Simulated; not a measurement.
# Re2Ag2O8, a composed functional: a self-consistent calculation at fixed positions

Program: an electronic-structure code (development build), plane waves with its own PAW datasets. The cell is strained, with displaced atoms. It was generated, and needn't be a real material.

## Input

Lengths are in Å, energies in eV and positions fractional. Keys for the starting density, mixing and convergence are left out.

```yaml
crystal:
  lattice:
    - [-0.171342, 5.440405, -0.125447]
    - [5.483223, -0.171342, 0.069526]
    - [2.579631, 2.772218, -6.213267]
  atoms:
    - { symbol: Re, position: [0.365869, 0.11513, 0.750578] }
    - { symbol: Re, position: [0.638865, 0.872628, 0.25368] }
    - { symbol: Ag, position: [0.099814, 0.38248, 0.267799] }
    - { symbol: Ag, position: [0.872845, 0.623331, 0.754653] }
    - { symbol: O, position: [0.388089, 0.262976, 0.946092] }
    - { symbol: O, position: [0.767743, 0.651478, 0.418971] }
    - { symbol: O, position: [0.152281, 0.824615, 0.90874] }
    - { symbol: O, position: [0.314196, 0.909957, 0.417942] }
    - { symbol: O, position: [0.591728, 0.748995, 0.091584] }
    - { symbol: O, position: [0.239004, 0.316685, 0.580223] }
    - { symbol: O, position: [0.81941, 0.200399, 0.10612] }
    - { symbol: O, position: [0.682656, 0.058256, 0.56903] }
kpoints:
  mp_grid: { grid: [4, 4, 3], shift: [0.0, 0.5, 0.0] }
magnetization:
  spin_polarized: false
scf:
  occupations: { method: methfessel_paxton, width: 0.0471 }
  lower_state_search: "off"
hamiltonian:
  pseudopotentials: { kind: paw }
  xc: { exchange: r2scan, correlation: pbe }
basis:
  ecutwfc: 500
```

## Result

- Free energy: -41507.6541 eV per cell, -3458.9712 eV per atom (its zero depends on the PAW datasets)
- Energy extrapolated to zero smearing: -41507.6541 eV per cell
- Valence electrons: 116
- k-points at the start of the run: 24
- Spin: not polarised

Electrons near each atom are the smooth valence density's integral over a sphere (radii in Å: Re 1.40, Ag 1.40, O 0.95). The spheres may overlap, only waves up to 11 Å⁻¹ are summed, and the values aren't ionic charges.

| Atom | Electrons |
|---|---|
| Re 1 | 15.14 |
| Re 2 | 15.67 |
| Ag 3 | 17.72 |
| Ag 4 | 17.70 |
| O 5 | 5.61 |
| O 6 | 5.73 |
| O 7 | 5.88 |
| O 8 | 5.72 |
| O 9 | 5.93 |
| O 10 | 5.73 |
| O 11 | 5.77 |
| O 12 | 5.67 |

Long-wave Fourier components of the smooth valence density, as the integral over the cell of the density times exp(-iG·r), in electrons:

| h k l | d, Å | Re | Im |
|---|---|---|---|
| 0 0 1 | 6.179 | -2.38 | -2.01 |
| 1 0 1 | 5.053 | 3.98 | -0.29 |
| 0 1 0 | 5.048 | 1.02 | 1.11 |
| 0 1 1 | 4.963 | -0.79 | 1.79 |
| 1 0 0 | 4.891 | 2.70 | 2.19 |
| 1 -1 0 | 3.980 | -1.27 | -1.08 |
| 1 1 1 | 3.740 | 1.47 | 0.31 |
| 1 -1 1 | 3.423 | 47.9 | 0.59 |
| 1 0 2 | 3.354 | -1.39 | 1.14 |
| 0 1 -1 | 3.328 | 1.34 | -0.88 |
| 1 -1 -1 | 3.273 | -45.0 | -6.10 |
| 0 1 2 | 3.256 | 0.11 | -5.03 |
| 1 1 2 | 3.221 | 42.6 | 1.18 |
| 1 0 -1 | 3.214 | -4.29 | 0.71 |

This state isn't known to be the ground state.
